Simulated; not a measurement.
# RbCdN3O6Ge, a composed functional: a self-consistent calculation at fixed positions

Program: an electronic-structure code (development build), plane waves with its own PAW datasets. The cell is a crystal's, with a point defect. It was generated, and needn't be a real material.

## Input

Lengths are in Å, energies in eV and positions fractional. Keys for the starting density, mixing and convergence are left out.

```yaml
crystal:
  lattice:
    - [5.667437, -0.006903, 0.021955]
    - [-0.006903, 5.634373, -0.067376]
    - [0.021955, -0.067376, 5.525772]
  atoms:
    - { symbol: Rb, position: [0.998856, 0.002727, 0.998601] }
    - { symbol: Cd, position: [0.500717, 0.496333, 0.502829] }
    - { symbol: "N", position: [0.002884, 0.491674, 0.502498] }
    - { symbol: "N", position: [0.493255, 6.0e-05, 0.508246] }
    - { symbol: "N", position: [0.500181, 0.500588, 0.994249] }
    - { symbol: O, position: [0.005834, 0.234294, 0.499282] }
    - { symbol: O, position: [0.009767, 0.765139, 0.504063] }
    - { symbol: O, position: [0.504537, 0.996575, 0.246636] }
    - { symbol: O, position: [0.494409, 0.001533, 0.766438] }
    - { symbol: O, position: [0.243872, 0.500812, 0.995033] }
    - { symbol: O, position: [0.751644, 0.491331, 0.000407] }
    - { symbol: Ge, position: [0.516447, 0.738032, 0.100059] }
kpoints:
  mp_grid: { grid: [3, 3, 3], shift: [0.5, 0.0, 0.0] }
magnetization:
  spin_polarized: false
scf:
  occupations: { method: fermi_dirac }
  lower_state_search: "off"
hamiltonian:
  pseudopotentials: { kind: paw }
  xc: { exchange: pbe, correlation: lyp }
basis:
  ecutwfc: 420
```

## Result

- Free energy: -20345.6912 eV per cell, -1695.4743 eV per atom (its zero depends on the PAW datasets)
- Energy extrapolated to zero smearing: -20345.4945 eV per cell
- Valence electrons: 94
- k-points at the start of the run: 14
- Spin: not polarised

Electrons near each atom are the smooth valence density's integral over a sphere (radii in Å: Rb 1.40, Cd 1.40, N 1.02, O 0.95, Ge 1.40). The spheres may overlap, only waves up to 11 Å⁻¹ are summed, and the values aren't ionic charges.

| Atom | Electrons |
|---|---|
| Rb 1 | 7.46 |
| Cd 2 | 18.61 |
| N 3 | 4.74 |
| N 4 | 5.01 |
| N 5 | 5.85 |
| O 6 | 5.48 |
| O 7 | 5.41 |
| O 8 | 5.84 |
| O 9 | 5.57 |
| O 10 | 5.62 |
| O 11 | 5.68 |
| Ge 12 | 15.47 |

Long-wave Fourier components of the smooth valence density, as its integral over the cell times exp(-iG·r), in electrons:

| h k l | d, Å | Re | Im |
|---|---|---|---|
| 1 0 0 | 5.667 | -26.8 | 0.53 |
| 0 1 0 | 5.633 | -14.9 | 11.1 |
| 0 0 1 | 5.524 | -4.39 | -5.99 |
| 1 -1 0 | 4.000 | 9.74 | 10.5 |
| 0 1 -1 | 3.993 | -0.19 | 8.72 |
| 1 1 0 | 3.991 | 8.32 | -11.2 |
| 1 0 1 | 3.971 | -0.55 | 7.63 |
| 1 0 -1 | 3.941 | -2.90 | -4.42 |
| 0 1 1 | 3.897 | 12.3 | 9.01 |
| 1 -1 1 | 3.275 | 6.32 | 7.62 |
| 1 1 -1 | 3.253 | 4.75 | -8.42 |
| 1 1 1 | 3.217 | -7.24 | -7.77 |
| 1 -1 -1 | 3.205 | -6.11 | 9.38 |
| 2 0 0 | 2.834 | 43.0 | -2.79 |

This state isn't known to be the ground state.
